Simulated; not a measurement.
# CsHg, r2SCAN: a self-consistent calculation at fixed positions

Program: an electronic-structure code (development build), plane waves with its own PAW datasets. The cell is a known structure type with other elements put in, at an estimated volume. It was generated, and needn't be a real material.

## Input

Lengths are in Å, energies in eV and positions fractional. Keys for the starting density, mixing and convergence are left out.

```yaml
crystal:
  lattice:
    - [4.056997, 0.0, 0.0]
    - [0.0, 4.056997, 0.0]
    - [0.0, 0.0, 4.056997]
  atoms:
    - { symbol: Cs, position: [0.5, 0.5, 0.5] }
    - { symbol: Hg, position: [0.0, 0.0, 0.0] }
kpoints:
  mp_grid: { grid: [5, 5, 5], shift: [0.5, 0.5, 0.5] }
magnetization:
  spin_polarized: false
scf:
  occupations: { method: methfessel_paxton, width: 0.0221 }
  lower_state_search: "off"
hamiltonian:
  pseudopotentials: { kind: paw }
  xc: r2scan
basis:
  ecutwfc: 500
```

## Result

- Free energy: -19513.7462 eV per cell, -9756.8731 eV per atom (its zero depends on the PAW datasets)
- Energy extrapolated to zero smearing: -19513.7459 eV per cell
- Valence electrons: 29
- k-points at the start of the run: 10
- Spin: not polarised

Electrons near each atom are the smooth valence density's integral over a sphere (radii in Å: Cs 1.40, Hg 1.40). The spheres may overlap, only waves up to 11 Å⁻¹ are summed, and the values aren't ionic charges.

| Atom | Electrons |
|---|---|
| Cs 1 | 6.73 |
| Hg 2 | 18.62 |

Long-wave Fourier components of the smooth valence density, as the integral over the cell of the density times exp(-iG·r), in electrons:

| h k l | d, Å | Re | Im |
|---|---|---|---|
| 0 0 1 | 4.057 | 10.6 | 0.00 |
| 0 1 0 | 4.057 | 10.6 | 0.00 |
| 1 0 0 | 4.057 | 10.6 | 0.00 |
| 0 1 1 | 2.869 | 14.7 | 0.00 |
| 0 1 -1 | 2.869 | 14.7 | 0.00 |
| 1 0 1 | 2.869 | 14.7 | 0.00 |
| 1 0 -1 | 2.869 | 14.7 | 0.00 |
| 1 1 0 | 2.869 | 14.7 | 0.00 |
| 1 -1 0 | 2.869 | 14.7 | 0.00 |
| 1 1 1 | 2.342 | 8.19 | 0.00 |
| 1 1 -1 | 2.342 | 8.19 | 0.00 |
| 1 -1 1 | 2.342 | 8.19 | 0.00 |
| 1 -1 -1 | 2.342 | 8.19 | 0.00 |
| 0 0 2 | 2.029 | 8.60 | 0.00 |

This state isn't known to be the ground state.
